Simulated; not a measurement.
# K4Pb2As4, PBE: a self-consistent calculation at fixed positions

Program: an electronic-structure code (development build), plane waves with its own PAW datasets. The cell is a known structure type with other elements put in, at an estimated volume. It was generated, and needn't be a real material.

## Input

Lengths are in Å, energies in eV and positions fractional. Keys for the starting density, mixing and convergence are left out.

```yaml
crystal:
  lattice:
    - [0.0, 0.0, 6.856759]
    - [6.95938, -3.679696, 3.42838]
    - [6.95938, 3.679696, -3.42838]
  atoms:
    - { symbol: K, position: [0.337, 0.0186, 0.6926] }
    - { symbol: K, position: [0.663, 0.9814, 0.3074] }
    - { symbol: K, position: [0.163, 0.6926, 0.0186] }
    - { symbol: K, position: [0.837, 0.3074, 0.9814] }
    - { symbol: Pb, position: [0.25, 0.5, 0.5] }
    - { symbol: Pb, position: [0.75, 0.5, 0.5] }
    - { symbol: As, position: [0.3269, 0.7761, 0.4299] }
    - { symbol: As, position: [0.6731, 0.2239, 0.5701] }
    - { symbol: As, position: [0.1731, 0.4299, 0.7761] }
    - { symbol: As, position: [0.8269, 0.5701, 0.2239] }
kpoints:
  mp_grid: { grid: [4, 3, 3], shift: [0.5, 0.0, 0.0] }
magnetization:
  spin_polarized: false
scf:
  occupations: { method: gaussian, width: 0.0148 }
  lower_state_search: "off"
hamiltonian:
  pseudopotentials: { kind: paw }
  xc: pbe
basis:
  ecutwfc: 420
```

## Result

- Free energy: -49390.0898 eV per cell, -4939.0090 eV per atom (its zero depends on the PAW datasets)
- Energy extrapolated to zero smearing: -49390.0898 eV per cell
- Valence electrons: 124
- k-points at the start of the run: 12
- Spin: not polarised

Electrons near each atom are the smooth valence density's integral over a sphere (radii in Å: K 1.40, Pb 1.40, As 1.40). The spheres may overlap, only waves up to 11 Å⁻¹ are summed, and the values aren't ionic charges.

| Atom | Electrons |
|---|---|
| K 1 | 7.82 |
| K 2 | 7.82 |
| K 3 | 7.82 |
| K 4 | 7.82 |
| Pb 5 | 12.31 |
| Pb 6 | 12.31 |
| As 7 | 14.12 |
| As 8 | 14.12 |
| As 9 | 14.12 |
| As 10 | 14.12 |

Long-wave Fourier components of the smooth valence density, as its integral over the cell times exp(-iG·r), in electrons:

| h k l | d, Å | Re | Im |
|---|---|---|---|
| 0 1 1 | 6.959 | 32.1 | 0.00 |
| 0 0 1 | 6.506 | -34.5 | 0.00 |
| 0 1 0 | 6.506 | -34.5 | 0.00 |
| 1 0 -2 | 4.070 | -20.1 | 0.00 |
| 1 1 1 | 4.070 | -20.1 | 0.00 |
| 1 2 0 | 4.070 | 20.1 | 0.00 |
| 1 -1 -1 | 4.070 | 20.1 | 0.00 |
| 0 1 2 | 3.925 | -22.2 | 0.00 |
| 0 2 1 | 3.925 | -22.2 | 0.00 |
| 0 1 -1 | 3.680 | -18.7 | 0.00 |
| 0 2 2 | 3.480 | -40.3 | 0.00 |
| 2 1 -1 | 3.428 | 50.0 | 0.00 |
| 0 0 2 | 3.253 | 11.7 | 0.00 |
| 0 2 0 | 3.253 | 11.7 | 0.00 |

This state isn't known to be the ground state.
